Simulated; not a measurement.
# ReO2, a composed functional: a self-consistent calculation at fixed positions

Program: an electronic-structure code (development build), plane waves with its own PAW datasets. The system is an isolated atom, molecule or cluster in a periodic box.

## Input

Lengths are in Å, energies in eV and positions fractional. Keys for the starting density, mixing and convergence are left out.

```yaml
crystal:
  lattice:
    - [11.530672, 0.0, 0.0]
    - [0.0, 12.80183, 0.0]
    - [0.0, 0.0, 14.096912]
  atoms:
    - { symbol: Re, position: [0.506055876, 0.495633906, 0.50104938], spin: 2 }
    - { symbol: O, position: [0.523205027, 0.429451622, 0.389997931] }
    - { symbol: O, position: [0.476794973, 0.570548378, 0.610002069] }
kpoints:
  mp_grid: { grid: [1, 1, 1], shift: [0.0, 0.0, 0.0] }
magnetization:
  spin_polarized: true
scf:
  occupations: { method: fermi_dirac }
hamiltonian:
  pseudopotentials: { kind: paw }
  xc:
    exchange: { pbe: { weight: 1.0, kappa: 0.811, mu: 0.2164 } }
    correlation: lyp
total_charge: 1
basis:
  ecutwfc: 420
```

## Result

- Free energy: -11971.8248 eV per cell, -3990.6083 eV per atom (its zero depends on the PAW datasets)
- Energy extrapolated to zero smearing: -11971.7527 eV per cell
- Valence electrons: 26
- k-points at the start of the run: 1
- Spin: collinear
- Total spin moment of the cell: about 2.0 μB

Electrons near each atom are the smooth valence density's integral over a sphere (radii in Å: Re 1.40, O 0.95). The spheres may overlap, only waves up to 11 Å⁻¹ are summed, and the values aren't ionic charges. The spin moments are the program's own, from other spheres that don't overlap.

| Atom | Electrons | Spin moment, μB |
|---|---|---|
| Re 1 | 13.57 | 1.01 |
| O 2 | 5.49 | -0.27 |
| O 3 | 5.43 | -0.33 |

Long-wave Fourier components of the smooth valence density, as its integral over the cell times exp(-iG·r), in electrons:

| h k l | d, Å | Re | Im |
|---|---|---|---|
| 0 0 1 | 14.097 | -22.7 | 0.09 |
| 0 1 0 | 12.802 | -24.2 | -0.35 |
| 1 0 0 | 11.531 | -25.0 | 0.48 |
| 0 1 1 | 9.477 | 17.9 | 0.25 |
| 0 1 -1 | 9.477 | 24.4 | 0.43 |
| 1 0 1 | 8.925 | 22.9 | -0.56 |
| 1 0 -1 | 8.925 | 20.7 | -0.38 |
| 1 1 0 | 8.568 | 24.0 | -0.13 |
| 1 -1 0 | 8.568 | 22.5 | -0.80 |
| 1 1 1 | 7.322 | -18.8 | 0.21 |
| 1 1 -1 | 7.322 | -23.1 | 0.05 |
| 1 -1 1 | 7.322 | -23.9 | 0.87 |
| 1 -1 -1 | 7.322 | -15.7 | 0.69 |
| 0 0 2 | 7.048 | 14.5 | -0.16 |

This state isn't known to be the ground state.
